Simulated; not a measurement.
# S6P2Cs2, r2SCAN: a self-consistent calculation at fixed positions

Program: an electronic-structure code (development build), plane waves with its own PAW datasets. The cell is a known structure type with other elements put in, at an estimated volume. It was generated, and needn't be a real material.

## Input

Lengths are in Å, energies in eV and positions fractional. Keys for the starting density, mixing and convergence are left out.

```yaml
crystal:
  lattice:
    - [0.0, 7.283461, 0.0]
    - [4.191266, -3.641731, 4.765637]
    - [4.191266, 3.641731, -4.765637]
  atoms:
    - { symbol: S, position: [0.5, 0.3051, 0.3051] }
    - { symbol: S, position: [0.5, 0.6949, 0.6949] }
    - { symbol: P, position: [0.3372, 0.3372, 0.6628] }
    - { symbol: P, position: [0.6628, 0.6628, 0.3372] }
    - { symbol: Cs, position: [0.0, 0.7351, 0.7351] }
    - { symbol: Cs, position: [0.0, 0.2649, 0.2649] }
    - { symbol: S, position: [0.4647, 0.222, 0.778] }
    - { symbol: S, position: [0.9793, 0.222, 0.778] }
    - { symbol: S, position: [0.5353, 0.778, 0.222] }
    - { symbol: S, position: [0.0207, 0.778, 0.222] }
kpoints:
  mp_grid: { grid: [3, 3, 3], shift: [0.0, 0.0, 0.0] }
magnetization:
  spin_polarized: false
scf:
  occupations: { method: fermi_dirac }
  lower_state_search: "off"
hamiltonian:
  pseudopotentials: { kind: paw }
  xc: r2scan
basis:
  ecutwfc: 500
```

## Result

- Free energy: -18332.6692 eV per cell, -1833.2669 eV per atom (its zero depends on the PAW datasets)
- Energy extrapolated to zero smearing: -18332.6691 eV per cell
- Valence electrons: 64
- k-points at the start of the run: 8
- Spin: not polarised

Electrons near each atom are the smooth valence density's integral over a sphere (radii in Å: S 1.32, P 1.39, Cs 1.40). The spheres may overlap, only waves up to 11 Å⁻¹ are summed, and the values aren't ionic charges.

| Atom | Electrons |
|---|---|
| S 1 | 5.31 |
| S 2 | 5.31 |
| P 3 | 5.00 |
| P 4 | 5.00 |
| Cs 5 | 6.70 |
| Cs 6 | 6.70 |
| S 7 | 5.34 |
| S 8 | 5.34 |
| S 9 | 5.34 |
| S 10 | 5.34 |

Long-wave Fourier components of the smooth valence density, as its integral over the cell times exp(-iG·r), in electrons:

| h k l | d, Å | Re | Im |
|---|---|---|---|
| 0 0 1 | 6.295 | -5.06 | 0.00 |
| 0 1 0 | 6.295 | -5.06 | 0.00 |
| 1 0 0 | 5.787 | -0.18 | 0.00 |
| 1 -1 1 | 5.787 | -0.18 | 0.00 |
| 1 -1 0 | 5.498 | 9.96 | 0.00 |
| 1 0 1 | 5.498 | 9.96 | 0.00 |
| 0 1 -1 | 4.766 | 0.36 | 0.00 |
| 0 1 1 | 4.191 | 5.63 | 0.00 |
| 2 -1 1 | 3.642 | 5.22 | 0.00 |
| 1 0 -1 | 3.601 | -1.13 | 0.00 |
| 1 1 0 | 3.601 | -1.13 | 0.00 |
| 1 -2 1 | 3.601 | -1.13 | 0.00 |
| 1 -1 2 | 3.601 | -1.13 | 0.00 |
| 1 0 2 | 3.394 | -4.49 | 0.00 |

This state isn't known to be the ground state.
